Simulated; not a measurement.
# Lu2Sr2Cu2S6, PBE: a self-consistent calculation at fixed positions

Program: an electronic-structure code (development build), plane waves with its own PAW datasets. The cell is a slab in vacuum. It was generated, and needn't be a real material.

## Input

Lengths are in Å, energies in eV and positions fractional. Keys for the starting density, mixing and convergence are left out.

```yaml
crystal:
  lattice:
    - [6.751724, 0.0, 0.0]
    - [1.194823, 10.403602, 0.0]
    - [0.0, 0.0, 12.515217]
  atoms:
    - { symbol: Lu, position: [0.155012, 0.001054, 0.200342] }
    - { symbol: Lu, position: [0.162515, 0.510821, 0.206598] }
    - { symbol: Sr, position: [0.617119, 0.751097, 0.129472] }
    - { symbol: Sr, position: [0.716767, 0.269003, 0.270296] }
    - { symbol: Cu, position: [0.0973, 0.75343, 0.053022] }
    - { symbol: Cu, position: [0.988683, 0.248619, 0.062705] }
    - { symbol: S, position: [0.278448, 0.942424, 0.025047] }
    - { symbol: S, position: [0.795134, 0.44448, 0.094501] }
    - { symbol: S, position: [0.817832, 0.069403, 0.094253] }
    - { symbol: S, position: [0.27149, 0.558902, 0.015929] }
    - { symbol: S, position: [0.024584, 0.756666, 0.222806] }
    - { symbol: S, position: [0.291009, 0.25396, 0.183279] }
kpoints:
  mp_grid: { grid: [3, 2, 1], shift: [0.0, 0.0, 0.0] }
magnetization:
  spin_polarized: false
scf:
  occupations: { method: fermi_dirac }
  lower_state_search: "off"
hamiltonian:
  pseudopotentials: { kind: paw }
  xc: pbe
basis:
  ecutwfc: 420
```

## Result

- Free energy: -55225.3194 eV per cell, -4602.1099 eV per atom (its zero depends on the PAW datasets)
- Energy extrapolated to zero smearing: -55225.2923 eV per cell
- Valence electrons: 144
- k-points at the start of the run: 4
- Spin: not polarised

Electrons near each atom are the smooth valence density's integral over a sphere (radii in Å: Lu 1.40, Sr 1.40, Cu 1.40, S 1.32). The spheres may overlap, only waves up to 11 Å⁻¹ are summed, and the values aren't ionic charges.

| Atom | Electrons |
|---|---|
| Lu 1 | 22.94 |
| Lu 2 | 22.81 |
| Sr 3 | 7.92 |
| Sr 4 | 7.99 |
| Cu 5 | 18.63 |
| Cu 6 | 18.35 |
| S 7 | 5.31 |
| S 8 | 5.20 |
| S 9 | 5.23 |
| S 10 | 5.24 |
| S 11 | 5.43 |
| S 12 | 5.24 |

Long-wave Fourier components of the smooth valence density, as its integral over the cell times exp(-iG·r), in electrons:

| h k l | d, Å | Re | Im |
|---|---|---|---|
| 0 0 1 | 12.515 | 79.0 | -94.4 |
| 0 1 0 | 10.404 | -0.50 | 1.27 |
| 0 1 1 | 8.000 | -2.03 | 7.26 |
| 0 1 -1 | 8.000 | 4.70 | 5.89 |
| 1 0 0 | 6.708 | 55.2 | -40.2 |
| 0 0 2 | 6.258 | -13.6 | -72.0 |
| 1 1 0 | 5.955 | 19.9 | -2.76 |
| 1 0 1 | 5.912 | 6.16 | -54.9 |
| 1 0 -1 | 5.912 | 62.7 | 13.7 |
| 1 1 1 | 5.378 | 13.4 | -15.9 |
| 1 1 -1 | 5.378 | 11.8 | 1.16 |
| 1 -1 0 | 5.366 | -15.4 | 1.11 |
| 0 1 2 | 5.362 | 5.45 | 5.36 |
| 0 1 -2 | 5.362 | -1.76 | 10.1 |

This state isn't known to be the ground state.
